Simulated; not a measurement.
# Si4OAs2, PBE with spin-orbit coupling: a self-consistent calculation at fixed positions

Program: an electronic-structure code (development build), plane waves with its own PAW datasets. The cell is a known structure type with other elements put in, then strained and with its atoms displaced. It was generated, and needn't be a real material.

## Input

Lengths are in Å, energies in eV and positions fractional. Keys for the starting density, mixing and convergence are left out.

```yaml
crystal:
  lattice:
    - [-0.036639, 4.110165, -0.039402]
    - [4.144775, -0.036639, -0.092338]
    - [2.215388, 2.105601, -7.212702]
  atoms:
    - { symbol: Si, position: [0.49795, 0.997646, 0.009407] }
    - { symbol: Si, position: [0.984532, 0.500053, 0.996153] }
    - { symbol: Si, position: [0.326542, 0.327428, 0.341772] }
    - { symbol: Si, position: [0.67662, 0.66525, 0.665471] }
    - { symbol: O, position: [0.462368, 0.492561, 0.015722] }
    - { symbol: As, position: [0.132344, 0.137393, 0.722339] }
    - { symbol: As, position: [0.83738, 0.857295, 0.288537] }
kpoints:
  mp_grid: { grid: [5, 5, 3], shift: [0.5, 0.0, 0.5] }
magnetization:
  noncollinear: true
  spin_orbit: true
scf:
  occupations: { method: fermi_dirac }
hamiltonian:
  pseudopotentials: { kind: paw_fr }
  xc: pbe
basis:
  ecutwfc: 420
```

## Result

- Free energy: -12818.4900 eV per cell, -1831.2129 eV per atom (its zero depends on the PAW datasets)
- Energy extrapolated to zero smearing: -12818.4537 eV per cell
- Valence electrons: 52
- k-points at the start of the run: 38
- Spin: spinor wavefunctions, with every site's spin moment under 0.01 μB

Electrons near each atom are the smooth valence density's integral over a sphere (radii in Å: Si 1.40, O 0.95, As 1.40). The spheres may overlap, only waves up to 11 Å⁻¹ are summed, and the values aren't ionic charges.

| Atom | Electrons |
|---|---|
| Si 1 | 3.22 |
| Si 2 | 3.24 |
| Si 3 | 2.86 |
| Si 4 | 2.85 |
| O 5 | 5.70 |
| As 6 | 13.89 |
| As 7 | 13.89 |

Long-wave Fourier components of the smooth valence density, as its integral over the cell times exp(-iG·r), in electrons:

| h k l | d, Å | Re | Im |
|---|---|---|---|
| 0 0 1 | 7.140 | 2.90 | -0.40 |
| 0 1 1 | 4.026 | 7.85 | -0.13 |
| 1 0 1 | 3.970 | 8.54 | 0.62 |
| 0 1 0 | 3.930 | 8.14 | 0.01 |
| 1 0 0 | 3.928 | 7.46 | 0.36 |
| 0 0 2 | 3.570 | -13.9 | 0.42 |
| 0 1 2 | 3.196 | -20.7 | 1.40 |
| 1 0 2 | 3.142 | -20.2 | -0.49 |
| 1 0 -1 | 3.080 | -20.3 | -3.79 |
| 0 1 -1 | 3.057 | -20.2 | -1.35 |
| 1 -1 0 | 2.944 | 23.8 | 2.21 |
| 1 1 1 | 2.890 | 23.6 | 2.20 |
| 1 -1 -1 | 2.739 | -2.98 | 0.54 |
| 1 1 2 | 2.723 | -1.34 | 0.17 |

This state isn't known to be the ground state.
